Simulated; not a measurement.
# Lu2Si2O7, r2SCAN: a self-consistent calculation at fixed positions

Program: an electronic-structure code (development build), plane waves with its own PAW datasets. The cell is strained, with displaced atoms. It was generated, and needn't be a real material.

## Input

Lengths are in Å, energies in eV and positions fractional. Keys for the starting density, mixing and convergence are left out.

```yaml
crystal:
  lattice:
    - [3.370458, 4.360651, 0.003748]
    - [3.390623, -4.376084, -0.008633]
    - [0.981927, -0.008692, -4.547384]
  atoms:
    - { symbol: Lu, position: [0.315711, 0.715411, 0.994096] }
    - { symbol: Lu, position: [0.674474, 0.310693, 0.018198] }
    - { symbol: Si, position: [0.21946, 0.237992, 0.598023] }
    - { symbol: Si, position: [0.789088, 0.797792, 0.402848] }
    - { symbol: O, position: [0.00519, 0.008478, 0.483191] }
    - { symbol: O, position: [0.380851, 0.388567, 0.284106] }
    - { symbol: O, position: [0.614454, 0.61477, 0.721759] }
    - { symbol: O, position: [0.390632, 0.081597, 0.789359] }
    - { symbol: O, position: [0.942314, 0.642683, 0.195733] }
    - { symbol: O, position: [0.612659, 0.920261, 0.211219] }
    - { symbol: O, position: [0.104111, 0.385042, 0.754526] }
kpoints:
  mp_grid: { grid: [4, 4, 4], shift: [0.0, 0.0, 0.5] }
magnetization:
  spin_polarized: false
scf:
  occupations: { method: fermi_dirac }
  lower_state_search: "off"
hamiltonian:
  pseudopotentials: { kind: paw }
  xc: r2scan
basis:
  ecutwfc: 500
```

## Result

- Free energy: -34763.5466 eV per cell, -3160.3224 eV per atom (its zero depends on the PAW datasets)
- Energy extrapolated to zero smearing: -34763.5466 eV per cell
- Valence electrons: 100
- k-points at the start of the run: 32
- Spin: not polarised

Electrons near each atom are the smooth valence density's integral over a sphere (radii in Å: Lu 1.40, Si 1.40, O 0.95). The spheres may overlap, only waves up to 11 Å⁻¹ are summed, and the values aren't ionic charges.

| Atom | Electrons |
|---|---|
| Lu 1 | 23.27 |
| Lu 2 | 23.11 |
| Si 3 | 8.21 |
| Si 4 | 7.16 |
| O 5 | 6.02 |
| O 6 | 5.97 |
| O 7 | 5.90 |
| O 8 | 5.92 |
| O 9 | 5.91 |
| O 10 | 5.95 |
| O 11 | 6.08 |

Long-wave Fourier components of the smooth valence density, as the integral over the cell of the density times exp(-iG·r), in electrons:

| h k l | d, Å | Re | Im |
|---|---|---|---|
| 0 1 0 | 5.280 | -12.6 | 1.37 |
| 1 0 0 | 5.260 | -19.0 | -2.29 |
| 0 0 1 | 4.547 | 34.9 | -1.77 |
| 1 -1 0 | 4.368 | -16.3 | -2.44 |
| 0 1 1 | 3.780 | -9.87 | 1.82 |
| 1 0 1 | 3.765 | -12.0 | -0.26 |
| 1 1 0 | 3.304 | 21.0 | 0.38 |
| 1 0 -1 | 3.187 | -26.8 | 0.66 |
| 0 1 -1 | 3.187 | -16.8 | 3.32 |
| 1 -1 -1 | 3.155 | -33.2 | -5.32 |
| 1 -1 1 | 3.146 | -37.3 | -3.79 |
| 1 1 1 | 2.991 | 40.6 | -3.71 |
| 1 -2 0 | 2.669 | 21.7 | 5.35 |
| 2 -1 0 | 2.661 | 27.2 | 3.59 |

This state isn't known to be the ground state.
